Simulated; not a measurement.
# Sr4Bi2, PBE: a self-consistent calculation at fixed positions

Program: an electronic-structure code (development build), plane waves with its own PAW datasets. The cell is strained, with displaced atoms. It was generated, and needn't be a real material.

## Input

Lengths are in Å, energies in eV and positions fractional. Keys for the starting density, mixing and convergence are left out.

```yaml
crystal:
  lattice:
    - [-0.030788, 4.849112, 0.006446]
    - [4.935445, -0.030788, -0.052004]
    - [2.544088, 2.397788, -8.691757]
  atoms:
    - { symbol: Sr, position: [0.499806, 0.026257, 0.999399] }
    - { symbol: Sr, position: [0.014133, 0.51249, 0.002083] }
    - { symbol: Sr, position: [0.323439, 0.330843, 0.344931] }
    - { symbol: Sr, position: [0.669471, 0.676514, 0.65887] }
    - { symbol: Bi, position: [0.144744, 0.139044, 0.716356] }
    - { symbol: Bi, position: [0.857169, 0.877413, 0.277993] }
kpoints:
  mp_grid: { grid: [4, 4, 2], shift: [0.0, 0.5, 0.5] }
magnetization:
  spin_polarized: false
scf:
  occupations: { method: fermi_dirac }
  lower_state_search: "off"
hamiltonian:
  pseudopotentials: { kind: paw }
  xc: pbe
basis:
  ecutwfc: 420
```

## Result

- Free energy: -38974.0801 eV per cell, -6495.6800 eV per atom (its zero depends on the PAW datasets)
- Energy extrapolated to zero smearing: -38974.0530 eV per cell
- Valence electrons: 70
- k-points at the start of the run: 16
- Spin: not polarised

Electrons near each atom are the smooth valence density's integral over a sphere (radii in Å: Sr 1.40, Bi 1.40). The spheres may overlap, only waves up to 11 Å⁻¹ are summed, and the values aren't ionic charges.

| Atom | Electrons |
|---|---|
| Sr 1 | 8.12 |
| Sr 2 | 8.12 |
| Sr 3 | 8.04 |
| Sr 4 | 8.03 |
| Bi 5 | 13.04 |
| Bi 6 | 13.04 |

Long-wave Fourier components of the smooth valence density, as its integral over the cell times exp(-iG·r), in electrons:

| h k l | d, Å | Re | Im |
|---|---|---|---|
| 0 0 1 | 8.668 | 2.69 | -0.06 |
| 0 1 1 | 4.772 | 6.70 | -0.68 |
| 0 1 0 | 4.720 | 8.96 | -1.23 |
| 1 0 0 | 4.673 | 7.58 | -0.83 |
| 1 0 1 | 4.667 | 8.09 | -0.61 |
| 0 0 2 | 4.334 | -12.2 | -0.72 |
| 0 1 2 | 3.792 | -6.56 | -0.54 |
| 1 0 -1 | 3.719 | -6.11 | 0.40 |
| 0 1 -1 | 3.714 | -5.30 | 0.46 |
| 1 0 2 | 3.710 | -5.69 | -1.21 |
| 1 -1 0 | 3.480 | 18.6 | 0.50 |
| 1 1 1 | 3.437 | 18.5 | 0.90 |
| 1 -1 -1 | 3.248 | -20.1 | -1.27 |
| 1 -1 1 | 3.211 | -17.1 | -1.02 |

This state isn't known to be the ground state.
